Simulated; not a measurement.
# Ag8La8Sb16, a composed functional: a self-consistent calculation at fixed positions

Program: an electronic-structure code (development build), plane waves with its own PAW datasets. The cell is disordered. It was generated, and needn't be a real material.

## Input

Lengths are in Å, energies in eV and positions fractional. Keys for the starting density, mixing and convergence are left out.

```yaml
crystal:
  lattice:
    - [8.360386, 0.293103, 0.125125]
    - [-2.186689, 10.767941, -1.411716]
    - [-1.059089, 0.680616, 9.65448]
  atoms:
    - { symbol: Ag, position: [0.018716, 0.48796, 0.394844] }
    - { symbol: Ag, position: [0.149407, 0.732285, 0.501055] }
    - { symbol: Ag, position: [0.800207, 0.843473, 0.424097] }
    - { symbol: Ag, position: [0.948422, 0.813088, 0.687974] }
    - { symbol: Ag, position: [0.864911, 0.05248, 0.265738] }
    - { symbol: Ag, position: [0.452431, 0.295128, 0.319877] }
    - { symbol: Ag, position: [0.55918, 0.997332, 0.392823] }
    - { symbol: Ag, position: [0.935387, 0.679137, 0.252313] }
    - { symbol: La, position: [0.519413, 0.184095, 0.731343] }
    - { symbol: La, position: [0.695956, 0.426471, 0.978291] }
    - { symbol: La, position: [0.659796, 0.554616, 0.430312] }
    - { symbol: La, position: [0.866275, 0.081987, 0.935636] }
    - { symbol: La, position: [0.806167, 0.252795, 0.491308] }
    - { symbol: La, position: [0.281979, 0.235669, 0.009024] }
    - { symbol: La, position: [0.806789, 0.755892, 0.968221] }
    - { symbol: La, position: [0.571309, 0.869338, 0.687594] }
    - { symbol: Sb, position: [0.313613, 0.4479, 0.525137] }
    - { symbol: Sb, position: [0.107419, 0.911434, 0.306641] }
    - { symbol: Sb, position: [0.484899, 0.620358, 0.080673] }
    - { symbol: Sb, position: [0.206477, 0.776684, 0.097414] }
    - { symbol: Sb, position: [0.527316, 0.888359, 0.077599] }
    - { symbol: Sb, position: [0.639468, 0.184614, 0.14495] }
    - { symbol: Sb, position: [0.181805, 0.018875, 0.767865] }
    - { symbol: Sb, position: [0.288352, 0.104184, 0.455429] }
    - { symbol: Sb, position: [0.166678, 0.676875, 0.829769] }
    - { symbol: Sb, position: [0.078137, 0.458019, 0.003559] }
    - { symbol: Sb, position: [0.408693, 0.748898, 0.33506] }
    - { symbol: Sb, position: [0.157916, 0.241029, 0.646561] }
    - { symbol: Sb, position: [0.57265, 0.586332, 0.737078] }
    - { symbol: Sb, position: [0.284791, 0.455746, 0.80372] }
    - { symbol: Sb, position: [0.93455, 0.510034, 0.667344] }
    - { symbol: Sb, position: [0.283639, 0.484389, 0.244025] }
kpoints:
  mp_grid: { grid: [3, 2, 2], shift: [0.0, 0.5, 0.0] }
magnetization:
  spin_polarized: false
scf:
  occupations: { method: fermi_dirac }
  lower_state_search: "off"
hamiltonian:
  pseudopotentials: { kind: paw }
  xc: { exchange: r2scan, correlation: pbesol }
basis:
  ecutwfc: 500
```

## Result

- Free energy: -215230.4396 eV per cell, -6725.9512 eV per atom (its zero depends on the PAW datasets)
- Energy extrapolated to zero smearing: -215230.0897 eV per cell
- Valence electrons: 480
- k-points at the start of the run: 6
- Spin: not polarised

Electrons near each atom are the smooth valence density's integral over a sphere (radii in Å: Ag 1.40, La 1.40, Sb 1.40). The spheres may overlap, only waves up to 11 Å⁻¹ are summed, and the values aren't ionic charges.

| Atom | Electrons |
|---|---|
| Ag 1 | 18.21 |
| Ag 2 | 18.07 |
| Ag 3 | 18.09 |
| Ag 4 | 18.12 |
| Ag 5 | 18.11 |
| Ag 6 | 18.17 |
| Ag 7 | 18.11 |
| Ag 8 | 18.19 |
| La 9 | 8.31 |
| La 10 | 8.26 |
| La 11 | 8.25 |
| La 12 | 8.21 |
| La 13 | 8.19 |
| La 14 | 8.25 |
| La 15 | 8.29 |
| La 16 | 8.16 |
| Sb 17 | 13.31 |
| Sb 18 | 13.25 |
| Sb 19 | 13.29 |
| Sb 20 | 13.28 |
| Sb 21 | 13.12 |
| Sb 22 | 13.22 |
| Sb 23 | 13.21 |
| Sb 24 | 13.24 |
| Sb 25 | 13.23 |
| Sb 26 | 13.27 |
| Sb 27 | 13.21 |
| Sb 28 | 13.33 |
| Sb 29 | 13.31 |
| Sb 30 | 13.40 |
| Sb 31 | 13.18 |
| Sb 32 | 13.33 |

Long-wave Fourier components of the smooth valence density, as its integral over the cell times exp(-iG·r), in electrons:

| h k l | d, Å | Re | Im |
|---|---|---|---|
| 0 1 0 | 10.911 | -19.2 | 49.2 |
| 0 0 1 | 9.682 | -48.7 | -42.9 |
| 1 0 0 | 8.211 | 15.2 | -36.3 |
| 0 1 -1 | 7.440 | -19.2 | 20.4 |
| 1 -1 0 | 7.170 | -1.05 | 0.08 |
| 0 1 1 | 7.059 | -3.37 | -24.3 |
| 1 0 -1 | 6.592 | -36.8 | -15.9 |
| 1 1 0 | 6.085 | -18.8 | 75.1 |
| 1 0 1 | 5.977 | 0.97 | 26.1 |
| 1 -1 -1 | 5.910 | -17.8 | -7.02 |
| 1 -1 1 | 5.625 | 3.54 | 50.0 |
| 0 2 0 | 5.455 | 6.09 | -1.81 |
| 1 1 -1 | 5.408 | -3.38 | -4.29 |
| 1 -2 0 | 4.946 | -1.97 | -1.57 |

This state isn't known to be the ground state.
